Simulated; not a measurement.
# N2Ag2O4, a composed functional: a self-consistent calculation at fixed positions

Program: an electronic-structure code (development build), plane waves with its own PAW datasets. The cell is strained, with displaced atoms. It was generated, and needn't be a real material.

## Input

Lengths are in Å, energies in eV and positions fractional. Keys for the starting density, mixing and convergence are left out.

```yaml
crystal:
  lattice:
    - [-1.768815, 3.103094, 2.590288]
    - [3.548954, -0.002804, 5.191627]
    - [1.763866, 3.100239, -2.590258]
  atoms:
    - { symbol: "N", position: [0.221595, 0.225371, 0.777213] }
    - { symbol: "N", position: [0.724218, 0.724678, 0.283925] }
    - { symbol: Ag, position: [0.996133, 0.002245, 0.997111] }
    - { symbol: Ag, position: [0.505808, 0.502314, 0.495576] }
    - { symbol: O, position: [0.458927, 0.287072, 0.875699] }
    - { symbol: O, position: [0.958662, 0.785457, 0.37936] }
    - { symbol: O, position: [0.106865, 0.288592, 0.539235] }
    - { symbol: O, position: [0.623909, 0.786209, 0.042891] }
kpoints:
  mp_grid: { grid: [4, 3, 4], shift: [0.5, 0.5, 0.5] }
magnetization:
  spin_polarized: false
scf:
  occupations: { method: fermi_dirac, width: 0.0303 }
  lower_state_search: "off"
hamiltonian:
  pseudopotentials: { kind: paw }
  xc: { exchange: r2scan, correlation: pbesol }
basis:
  ecutwfc: 500
```

## Result

- Free energy: -18266.7254 eV per cell, -2283.3407 eV per atom (its zero depends on the PAW datasets)
- Energy extrapolated to zero smearing: -18266.7254 eV per cell
- Valence electrons: 72
- k-points at the start of the run: 24
- Spin: not polarised

Electrons near each atom are the smooth valence density's integral over a sphere (radii in Å: N 1.02, Ag 1.40, O 0.95). The spheres may overlap, only waves up to 11 Å⁻¹ are summed, and the values aren't ionic charges.

| Atom | Electrons |
|---|---|
| N 1 | 5.99 |
| N 2 | 6.10 |
| Ag 3 | 17.85 |
| Ag 4 | 17.86 |
| O 5 | 5.98 |
| O 6 | 6.03 |
| O 7 | 5.93 |
| O 8 | 5.96 |

Long-wave Fourier components of the smooth valence density, as the integral over the cell of the density times exp(-iG·r), in electrons:

| h k l | d, Å | Re | Im |
|---|---|---|---|
| 0 1 0 | 5.857 | -0.15 | 0.04 |
| 1 0 0 | 4.255 | 0.43 | 1.36 |
| 0 0 1 | 4.249 | -0.26 | -0.14 |
| 1 1 0 | 3.979 | 14.3 | 1.12 |
| 0 1 -1 | 3.979 | 14.2 | 0.82 |
| 1 1 -1 | 3.103 | -0.01 | 1.06 |
| 1 0 1 | 3.102 | 22.5 | 0.09 |
| 1 -1 0 | 3.077 | 40.6 | 0.28 |
| 0 1 1 | 3.073 | 41.0 | 0.22 |
| 0 2 0 | 2.929 | 3.73 | 4.95 |
| 1 0 -1 | 2.920 | 4.06 | 5.04 |
| 0 2 -1 | 2.781 | 0.24 | 0.04 |
| 1 2 0 | 2.780 | -0.30 | 0.52 |
| 1 -1 1 | 2.743 | 0.30 | 0.35 |

This state isn't known to be the ground state.
